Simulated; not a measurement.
# Ca4O6Cu2, r2SCAN: a self-consistent calculation at fixed positions

Program: an electronic-structure code (development build), plane waves with its own PAW datasets. The cell matches entry 1525978 of the Crystallography Open Database, at 1.039 times its volume per atom.

## Input

Lengths are in Å, energies in eV and positions fractional. Keys for the starting density, mixing and convergence are left out.

```yaml
crystal:
  lattice:
    - [-6.19307015, 1.90552109, 1.64675913]
    - [12.3861403, -3.81104219, 3.29351825]
    - [6.19307015, 1.90552109, -1.64675913]
  atoms:
    - { symbol: Ca, position: [0.5, 0.0805, 0.661] }
    - { symbol: Ca, position: [0.5, 0.5805, 0.661] }
    - { symbol: Ca, position: [0.5, 0.4195, 0.339] }
    - { symbol: Ca, position: [0.5, 0.9195, 0.339] }
    - { symbol: O, position: [0.0, 0.0, 0.0] }
    - { symbol: O, position: [0.0, 0.5, 0.0] }
    - { symbol: Cu, position: [0.5, 0.0, 0.5], spin: -0.39 }
    - { symbol: Cu, position: [0.5, 0.5, 0.5], spin: -0.39 }
    - { symbol: O, position: [0.5, 0.1695, 0.839] }
    - { symbol: O, position: [0.5, 0.6695, 0.839] }
    - { symbol: O, position: [0.5, 0.3305, 0.161] }
    - { symbol: O, position: [0.5, 0.8305, 0.161] }
kpoints:
  mp_grid: { grid: [7, 3, 5], shift: [0.5, 0.0, 0.5] }
magnetization:
  spin_polarized: true
scf:
  occupations: { method: fermi_dirac }
  lower_state_search: "off"
hamiltonian:
  pseudopotentials: { kind: paw }
  xc: r2scan
basis:
  ecutwfc: 500
```

## Result

- Free energy: -23956.2623 eV per cell, -1996.3552 eV per atom (its zero depends on the PAW datasets)
- Valence electrons: 114
- Spin: collinear
- Total spin moment of the cell: about -2.0 μB

Electrons near each atom are the smooth valence density's integral over a sphere (radii in Å: Ca 1.40, O 0.95, Cu 1.40). The spheres may overlap, only waves up to 11 Å⁻¹ are summed, and the values aren't ionic charges. The spin moments are the program's own, from other spheres that don't overlap.

| Atom | Electrons | Spin moment, μB |
|---|---|---|
| Ca 1 | 9.06 | 0.01 |
| Ca 2 | 9.06 | 0.01 |
| Ca 3 | 9.06 | 0.01 |
| Ca 4 | 9.06 | 0.01 |
| O 5 | 5.54 | -0.52 |
| O 6 | 5.54 | -0.52 |
| Cu 7 | 19.59 | -0.07 |
| Cu 8 | 19.59 | -0.07 |
| O 9 | 5.60 | -0.22 |
| O 10 | 5.60 | -0.22 |
| O 11 | 5.60 | -0.22 |
| O 12 | 5.60 | -0.22 |

Long-wave Fourier components of the smooth valence density, as its integral over the cell times exp(-iG·r), in electrons:

| h k l | d, Å | Re | Im |
|---|---|---|---|
| 1 -2 -1 | 6.193 | 21.8 | 0.00 |
| 0 0 1 | 3.643 | -24.2 | 0.00 |
| 1 -2 0 | 3.643 | -24.2 | 0.00 |
| 1 0 -1 | 3.183 | 41.7 | 0.00 |
| 0 2 0 | 3.183 | 41.7 | 0.00 |
| 2 -4 -2 | 3.096 | 12.7 | 0.00 |
| 1 -2 -2 | 2.800 | -15.9 | 0.00 |
| 2 -4 -1 | 2.800 | -15.9 | 0.00 |
| 2 -2 -2 | 2.575 | 31.3 | 0.00 |
| 1 -4 -1 | 2.575 | 31.3 | 0.00 |
| 0 2 -1 | 2.492 | -53.8 | 0.00 |
| 1 0 0 | 2.492 | -53.8 | 0.00 |
| 1 0 -2 | 2.312 | -4.37 | 0.00 |
| 2 -2 -1 | 2.312 | -4.37 | 0.00 |

This state isn't known to be the ground state.
